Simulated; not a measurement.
# SiGa2S4, PBE: a self-consistent calculation at fixed positions

Program: an electronic-structure code (development build), plane waves with its own PAW datasets. The cell is a crystal's, with a point defect. It was generated, and needn't be a real material.

## Input

Lengths are in Å, energies in eV and positions fractional. Keys for the starting density, mixing and convergence are left out.

```yaml
crystal:
  lattice:
    - [-0.052506, 5.479357, -0.011063]
    - [5.479839, -0.052506, -0.014911]
    - [2.728268, 2.724259, -5.316821]
  atoms:
    - { symbol: Si, position: [0.973838, 0.972285, 0.011042] }
    - { symbol: Ga, position: [0.513591, 0.472245, 0.049668] }
    - { symbol: Ga, position: [0.228307, 0.784436, 0.507677] }
    - { symbol: S, position: [0.347724, 0.376389, 0.764025] }
    - { symbol: S, position: [0.614136, 0.121984, 0.244094] }
    - { symbol: S, position: [0.894285, 0.867419, 0.733069] }
    - { symbol: S, position: [0.137941, 0.643975, 0.264859] }
kpoints:
  mp_grid: { grid: [4, 4, 4], shift: [0.0, 0.5, 0.0] }
magnetization:
  spin_polarized: false
scf:
  occupations: { method: fermi_dirac, width: 0.0932 }
  lower_state_search: "off"
hamiltonian:
  pseudopotentials: { kind: paw }
  xc: pbe
basis:
  ecutwfc: 420
```

## Result

- Free energy: -11811.0830 eV per cell, -1687.2976 eV per atom (its zero depends on the PAW datasets)
- Energy extrapolated to zero smearing: -11811.0549 eV per cell
- Valence electrons: 54
- k-points at the start of the run: 32
- Spin: not polarised

Electrons near each atom are the smooth valence density's integral over a sphere (radii in Å: Si 1.40, Ga 1.40, S 1.32). The spheres may overlap, only waves up to 11 Å⁻¹ are summed, and the values aren't ionic charges.

| Atom | Electrons |
|---|---|
| Si 1 | 3.25 |
| Ga 2 | 12.27 |
| Ga 3 | 12.61 |
| S 4 | 5.25 |
| S 5 | 5.61 |
| S 6 | 5.58 |
| S 7 | 5.38 |

Long-wave Fourier components of the smooth valence density, as its integral over the cell times exp(-iG·r), in electrons:

| h k l | d, Å | Re | Im |
|---|---|---|---|
| 0 0 1 | 5.304 | 1.61 | -3.13 |
| 0 1 1 | 4.879 | -11.3 | -10.5 |
| 1 0 1 | 4.876 | -9.27 | 16.5 |
| 1 0 0 | 4.859 | -6.67 | -10.9 |
| 0 1 0 | 4.857 | -5.93 | 9.68 |
| 1 -1 0 | 3.912 | 1.84 | -6.46 |
| 1 1 1 | 3.837 | 1.16 | -1.49 |
| 1 -1 -1 | 3.150 | 19.3 | -6.97 |
| 1 -1 1 | 3.147 | 17.6 | 9.08 |
| 1 1 2 | 3.119 | 17.8 | -17.1 |
| 1 1 0 | 3.099 | 19.4 | 11.6 |
| 0 1 2 | 2.978 | -4.32 | 10.8 |
| 1 0 2 | 2.977 | -4.46 | -2.48 |
| 1 0 -1 | 2.965 | -10.3 | 5.91 |

This state isn't known to be the ground state.
